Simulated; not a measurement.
# La2Co2O3Se2, PBE +U: a self-consistent calculation at fixed positions

Program: an electronic-structure code (development build), plane waves with its own PAW datasets. The cell is strained, with displaced atoms. It was generated, and needn't be a real material.

## Input

Lengths are in Å, energies in eV and positions fractional. Keys for the starting density, mixing and convergence are left out.

```yaml
crystal:
  lattice:
    - [0.010837, 4.10391, 0.011205]
    - [4.10695, 0.010837, 1.8e-05]
    - [2.058853, 2.032011, -9.308782]
  atoms:
    - { symbol: La, position: [0.699311, 0.692158, 0.63483], spin: 0.0 }
    - { symbol: La, position: [0.306236, 0.323207, 0.377298], spin: 0.0 }
    - { symbol: Co, position: [0.006436, 0.518076, 0.000836], spin: 3.0 }
    - { symbol: Co, position: [0.491363, 0.986319, 0.99881], spin: -3.0 }
    - { symbol: O, position: [0.238941, 0.744855, 0.509143], spin: 0.0 }
    - { symbol: O, position: [0.74634, 0.262794, 0.501102], spin: 0.0 }
    - { symbol: O, position: [0.510029, 0.503738, 0.010783], spin: 0.0 }
    - { symbol: Se, position: [0.097582, 0.088668, 0.816886], spin: 0.0 }
    - { symbol: Se, position: [0.908818, 0.915862, 0.17957], spin: 0.0 }
kpoints:
  mp_grid: { grid: [5, 5, 2], shift: [0.5, 0.0, 0.0] }
magnetization:
  spin_polarized: true
scf:
  occupations: { method: fermi_dirac }
hamiltonian:
  pseudopotentials: { kind: paw }
  xc: pbe
  hubbard:
    projectors: atomic
    sites: [{ species: Co, l: d, u_eff: 5.77 }]
    double_counting: amf
basis:
  ecutwfc: 420
```

## Result

- Free energy: -35407.3911 eV per cell, -3934.1546 eV per atom (its zero depends on the PAW datasets)
- Energy extrapolated to zero smearing: -35407.3911 eV per cell
- Valence electrons: 106
- k-points at the start of the run: 26
- Spin: collinear
- Total spin moment of the cell: about 0.0 μB

Electrons near each atom are the smooth valence density's integral over a sphere (radii in Å: La 1.40, Co 1.39, O 0.95, Se 1.40). The spheres may overlap, only waves up to 11 Å⁻¹ are summed, and the values aren't ionic charges. The spin moments are the program's own, from other spheres that don't overlap.

| Atom | Electrons | Spin moment, μB |
|---|---|---|
| La 1 | 8.24 | 0.00 |
| La 2 | 8.23 | 0.00 |
| Co 3 | 16.29 | 0.77 |
| Co 4 | 16.31 | -0.76 |
| O 5 | 5.71 | 0.00 |
| O 6 | 5.71 | 0.00 |
| O 7 | 5.70 | 0.00 |
| Se 8 | 15.18 | 0.00 |
| Se 9 | 15.18 | 0.00 |

Long-wave Fourier components of the smooth valence density, as its integral over the cell times exp(-iG·r), in electrons:

| h k l | d, Å | Re | Im |
|---|---|---|---|
| 0 0 1 | 9.314 | 26.2 | 0.66 |
| 0 0 2 | 4.657 | 27.3 | -1.74 |
| 1 0 0 | 4.012 | 12.4 | -1.35 |
| 0 1 1 | 4.011 | 11.8 | 3.76 |
| 0 1 0 | 4.011 | 11.4 | 2.86 |
| 1 0 1 | 4.003 | 11.3 | -0.73 |
| 1 0 -1 | 3.432 | -0.16 | -0.83 |
| 0 1 2 | 3.425 | 0.43 | 2.56 |
| 0 1 -1 | 3.425 | 2.62 | 2.23 |
| 1 0 2 | 3.415 | 1.65 | -1.50 |
| 0 0 3 | 3.105 | 5.40 | -1.40 |
| 1 1 1 | 2.911 | 0.30 | -1.75 |
| 1 -1 0 | 2.895 | 0.05 | -1.23 |
| 1 1 0 | 2.781 | -7.14 | 0.02 |

This state isn't known to be the ground state.
